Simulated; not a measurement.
# Sr3P2, a composed functional: a self-consistent calculation at fixed positions

Program: an electronic-structure code (development build), plane waves with its own PAW datasets. The cell is a known structure type with other elements put in, at an estimated volume, with no exact symmetry. It was generated, and needn't be a real material.

## Input

Lengths are in Å, energies in eV and positions fractional. Keys for the starting density, mixing and convergence are left out.

```yaml
crystal:
  lattice:
    - [5.05063004, 0.01922049, 0.10063002]
    - [0.01922049, 5.04936335, -0.04130223]
    - [0.10063002, -0.04130223, 5.10470573]
  atoms:
    - { symbol: Sr, position: [0.010349, 0.493558, 0.500596] }
    - { symbol: Sr, position: [0.504537, 0.003977, 0.504031] }
    - { symbol: Sr, position: [0.504313, 0.497749, 0.007066] }
    - { symbol: P, position: [0.495813, 0.495939, 0.492472] }
    - { symbol: P, position: [0.003911, 0.999562, 0.996136] }
kpoints:
  mp_grid: { grid: [4, 4, 4], shift: [0.5, 0.0, 0.0] }
magnetization:
  spin_polarized: false
scf:
  occupations: { method: cold, width: 0.0588 }
  lower_state_search: "off"
hamiltonian:
  pseudopotentials: { kind: paw }
  xc: { exchange: slater, correlation: lyp }
basis:
  ecutwfc: 420
```

## Result

- Free energy: -11626.2373 eV per cell, -2325.2475 eV per atom (its zero depends on the PAW datasets)
- Energy extrapolated to zero smearing: -11626.2373 eV per cell
- Valence electrons: 40
- k-points at the start of the run: 32
- Spin: not polarised

Electrons near each atom are the smooth valence density's integral over a sphere (radii in Å: Sr 1.40, P 1.39). The spheres may overlap, only waves up to 11 Å⁻¹ are summed, and the values aren't ionic charges.

| Atom | Electrons |
|---|---|
| Sr 1 | 8.31 |
| Sr 2 | 8.31 |
| Sr 3 | 8.29 |
| P 4 | 5.22 |
| P 5 | 4.12 |

Long-wave Fourier components of the smooth valence density, as its integral over the cell times exp(-iG·r), in electrons:

| h k l | d, Å | Re | Im |
|---|---|---|---|
| 0 0 1 | 5.101 | -7.41 | -0.21 |
| 0 1 0 | 5.049 | -7.37 | -0.67 |
| 1 0 0 | 5.048 | -7.39 | -0.27 |
| 1 0 1 | 3.661 | -0.23 | 0.71 |
| 0 1 -1 | 3.618 | -0.28 | -0.20 |
| 1 1 0 | 3.584 | -0.33 | 0.46 |
| 0 1 1 | 3.559 | -0.35 | 0.93 |
| 1 -1 0 | 3.555 | -0.34 | 0.31 |
| 1 0 -1 | 3.519 | -0.39 | 0.05 |
| 1 -1 1 | 2.973 | 13.5 | -1.13 |
| 1 1 1 | 2.956 | 13.5 | -0.94 |
| 1 1 -1 | 2.910 | 13.2 | -0.17 |
| 1 -1 -1 | 2.864 | 12.9 | -0.33 |
| 0 0 2 | 2.551 | 13.4 | -0.33 |

This state isn't known to be the ground state.
